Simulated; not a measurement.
# I4S4, a composed functional: a self-consistent calculation at fixed positions

Program: an electronic-structure code (development build), plane waves with its own PAW datasets. The cell is a known structure type with other elements put in, then strained and with its atoms displaced. It was generated, and needn't be a real material.

## Input

Lengths are in Å, energies in eV and positions fractional. Keys for the starting density, mixing and convergence are left out.

```yaml
crystal:
  lattice:
    - [-14.487257, 0.045121, 0.15569]
    - [-0.018914, -3.686107, 2.704045]
    - [-0.041619, 3.870537, 2.942732]
  atoms:
    - { symbol: I, position: [0.836866, 0.950205, 0.073596] }
    - { symbol: I, position: [0.150977, 0.026187, 0.955323] }
    - { symbol: I, position: [0.663027, 0.451412, 0.617578] }
    - { symbol: I, position: [0.345819, 0.618829, 0.450048] }
    - { symbol: S, position: [0.938504, 0.18246, 0.375278] }
    - { symbol: S, position: [0.05977, 0.449151, 0.223997] }
    - { symbol: S, position: [0.561291, 0.682314, 0.903268] }
    - { symbol: S, position: [0.459942, 0.920136, 0.705702] }
kpoints:
  mp_grid: { grid: [2, 4, 4], shift: [0.0, 0.0, 0.0] }
magnetization:
  spin_polarized: false
scf:
  occupations: { method: fermi_dirac }
  lower_state_search: "off"
hamiltonian:
  pseudopotentials: { kind: paw }
  xc: { exchange: { rpw86: 0.25, b88: 0.75 }, correlation: lda }
basis:
  ecutwfc: 420
```

## Result

- Free energy: -34110.1076 eV per cell, -4263.7634 eV per atom (its zero depends on the PAW datasets)
- Energy extrapolated to zero smearing: -34110.1054 eV per cell
- Valence electrons: 92
- k-points at the start of the run: 20
- Spin: not polarised

Electrons near each atom are the smooth valence density's integral over a sphere (radii in Å: I 1.40, S 1.32). The spheres may overlap, only waves up to 11 Å⁻¹ are summed, and the values aren't ionic charges.

| Atom | Electrons |
|---|---|
| I 1 | 15.25 |
| I 2 | 15.08 |
| I 3 | 15.37 |
| I 4 | 15.12 |
| S 5 | 5.42 |
| S 6 | 5.16 |
| S 7 | 5.63 |
| S 8 | 5.33 |

Long-wave Fourier components of the smooth valence density, as its integral over the cell times exp(-iG·r), in electrons:

| h k l | d, Å | Re | Im |
|---|---|---|---|
| 1 0 0 | 14.485 | 0.06 | 1.95 |
| 2 0 0 | 7.242 | -8.63 | -1.21 |
| 3 0 0 | 4.828 | -1.07 | -4.22 |
| 0 0 1 | 4.661 | 2.21 | 1.95 |
| 1 0 1 | 4.464 | 18.1 | -13.4 |
| 1 0 -1 | 4.411 | 24.3 | 17.2 |
| 0 1 0 | 4.383 | 3.03 | 7.39 |
| 1 1 0 | 4.211 | 26.6 | -13.6 |
| 1 -1 0 | 4.180 | 15.9 | 9.33 |
| 2 0 1 | 3.957 | 17.4 | -9.87 |
| 2 0 -1 | 3.883 | -18.5 | -7.87 |
| 2 1 0 | 3.773 | -13.4 | 4.80 |
| 0 1 -1 | 3.772 | 34.1 | 3.04 |
| 2 -1 0 | 3.728 | 12.4 | 7.91 |

This state isn't known to be the ground state.
